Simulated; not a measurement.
# Cu2Ga2Se4, PBE +U: a self-consistent calculation at fixed positions

Program: an electronic-structure code (development build), plane waves with its own PAW datasets. The cell is strained, with displaced atoms. It was generated, and needn't be a real material.

## Input

Lengths are in Å, energies in eV and positions fractional. Keys for the starting density, mixing and convergence are left out.

```yaml
crystal:
  lattice:
    - [-0.002522, 5.605163, 0.001178]
    - [5.616836, -0.002522, -0.02495]
    - [2.831636, 2.800165, -5.701927]
  atoms:
    - { symbol: Cu, position: [0.021535, 0.045148, 0.980312] }
    - { symbol: Cu, position: [0.806177, 0.246457, 0.492585] }
    - { symbol: Ga, position: [0.485226, 0.513698, 0.997447] }
    - { symbol: Ga, position: [0.260819, 0.737656, 0.492154] }
    - { symbol: Se, position: [0.308946, 0.370898, 0.733415] }
    - { symbol: Se, position: [0.595306, 0.099315, 0.230616] }
    - { symbol: Se, position: [0.874057, 0.922238, 0.729627] }
    - { symbol: Se, position: [0.147907, 0.640712, 0.231602] }
kpoints:
  mp_grid: { grid: [4, 4, 3], shift: [0.0, 0.0, 0.0] }
magnetization:
  spin_polarized: true
scf:
  occupations: { method: tetrahedron }
hamiltonian:
  pseudopotentials: { kind: paw }
  xc: pbe
  hubbard:
    projectors: all-electron-ortho-atomic
    sites:
      - { species: Cu, l: d, u_eff: 2.19 }
      - { species: Se, l: p, u_eff: 0.0 }
    v: [{ species: [Cu, Se], l: [d, p], v: 0.49, r_cut: 2.424 }]
basis:
  ecutwfc: 420
```

## Result

- Free energy: -42693.5512 eV per cell, -5336.6939 eV per atom (its zero depends on the PAW datasets)
- Valence electrons: 128
- k-points at the start of the run: 26
- Spin: collinear, with every site's spin moment under 0.01 μB

Electrons near each atom are the smooth valence density's integral over a sphere (radii in Å: Cu 1.40, Ga 1.40, Se 1.40). The spheres may overlap, only waves up to 11 Å⁻¹ are summed, and the values aren't ionic charges.

| Atom | Electrons |
|---|---|
| Cu 1 | 18.98 |
| Cu 2 | 18.75 |
| Ga 3 | 11.98 |
| Ga 4 | 12.42 |
| Se 5 | 15.51 |
| Se 6 | 15.16 |
| Se 7 | 15.33 |
| Se 8 | 15.23 |

Long-wave Fourier components of the smooth valence density, as its integral over the cell times exp(-iG·r), in electrons:

| h k l | d, Å | Re | Im |
|---|---|---|---|
| 0 0 1 | 5.690 | -0.05 | 1.01 |
| 0 1 1 | 5.054 | 11.9 | 4.79 |
| 1 0 0 | 5.029 | 12.6 | -4.61 |
| 1 0 1 | 5.027 | -0.19 | 0.86 |
| 0 1 0 | 5.019 | 10.1 | -10.8 |
| 1 -1 0 | 3.969 | -0.65 | 20.5 |
| 1 1 1 | 3.966 | 0.44 | -0.94 |
| 1 -1 -1 | 3.265 | 49.7 | -51.2 |
| 1 1 2 | 3.263 | 61.1 | -46.3 |
| 1 -1 1 | 3.246 | 34.7 | 43.3 |
| 1 1 0 | 3.244 | 44.0 | 32.3 |
| 0 1 2 | 3.156 | 1.97 | -6.43 |
| 1 0 -1 | 3.142 | -0.24 | -15.6 |
| 1 0 2 | 3.141 | 7.92 | 10.4 |

This state isn't known to be the ground state.
